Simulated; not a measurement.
# SbMn2Na3O6, RPBE: a self-consistent calculation at fixed positions

Program: an electronic-structure code (development build), plane waves with its own PAW datasets. The cell is strained, with displaced atoms. It was generated, and needn't be a real material.

## Input

Lengths are in Å, energies in eV and positions fractional. Keys for the starting density, mixing and convergence are left out.

```yaml
crystal:
  lattice:
    - [2.697, 4.689878, -0.015448]
    - [2.716488, -4.701158, -0.005837]
    - [1.852995, 0.001655, -5.36376]
  atoms:
    - { symbol: Sb, position: [0.989056, 0.991037, 0.001254] }
    - { symbol: Mn, position: [0.667917, 0.331437, 0.002557] }
    - { symbol: Mn, position: [0.340632, 0.671489, 0.000983] }
    - { symbol: Na, position: [0.510405, 0.504036, 0.495245] }
    - { symbol: Na, position: [0.828567, 0.162303, 0.493227] }
    - { symbol: Na, position: [0.175766, 0.835396, 0.504117] }
    - { symbol: O, position: [0.631848, 0.942594, 0.207299] }
    - { symbol: O, position: [0.059497, 0.373851, 0.790641] }
    - { symbol: O, position: [0.3592, 0.050533, 0.787991] }
    - { symbol: O, position: [0.951982, 0.634064, 0.208932] }
    - { symbol: O, position: [0.759387, 0.754578, 0.795694] }
    - { symbol: O, position: [0.238209, 0.231091, 0.206039] }
kpoints:
  mp_grid: { grid: [4, 4, 4], shift: [0.0, 0.0, 0.5] }
magnetization:
  spin_polarized: false
scf:
  occupations: { method: cold, width: 0.0107 }
  lower_state_search: "off"
hamiltonian:
  pseudopotentials: { kind: paw }
  xc: rpbe
basis:
  ecutwfc: 420
```

## Result

- Free energy: -22181.6579 eV per cell, -1848.4715 eV per atom (its zero depends on the PAW datasets)
- Energy extrapolated to zero smearing: -22181.6577 eV per cell
- Valence electrons: 108
- k-points at the start of the run: 32
- Spin: not polarised

Electrons near each atom are the smooth valence density's integral over a sphere (radii in Å: Sb 1.40, Mn 1.40, Na 1.40, O 0.95). The spheres may overlap, only waves up to 11 Å⁻¹ are summed, and the values aren't ionic charges.

| Atom | Electrons |
|---|---|
| Sb 1 | 14.02 |
| Mn 2 | 14.43 |
| Mn 3 | 14.44 |
| Na 4 | 8.45 |
| Na 5 | 8.49 |
| Na 6 | 8.54 |
| O 7 | 5.74 |
| O 8 | 5.69 |
| O 9 | 5.71 |
| O 10 | 5.72 |
| O 11 | 5.72 |
| O 12 | 5.70 |

Long-wave Fourier components of the smooth valence density, as its integral over the cell times exp(-iG·r), in electrons:

| h k l | d, Å | Re | Im |
|---|---|---|---|
| 0 0 1 | 5.356 | 23.2 | -0.72 |
| 1 -1 0 | 4.696 | 0.94 | -0.18 |
| 0 1 0 | 4.497 | 3.05 | 1.41 |
| 1 0 0 | 4.480 | 1.59 | 0.92 |
| 0 1 1 | 4.074 | -0.14 | 0.36 |
| 1 0 1 | 4.067 | 1.27 | 0.92 |
| 1 -1 1 | 3.534 | -0.05 | 0.50 |
| 1 -1 -1 | 3.527 | -0.84 | 0.48 |
| 0 1 -1 | 3.038 | -0.91 | 0.83 |
| 1 0 -1 | 3.030 | -2.03 | 0.41 |
| 0 0 2 | 2.678 | 24.5 | -0.12 |
| 1 -2 0 | 2.675 | 5.40 | -0.16 |
| 1 1 1 | 2.675 | 8.85 | 0.24 |
| 0 1 2 | 2.665 | -3.05 | -0.05 |

This state isn't known to be the ground state.
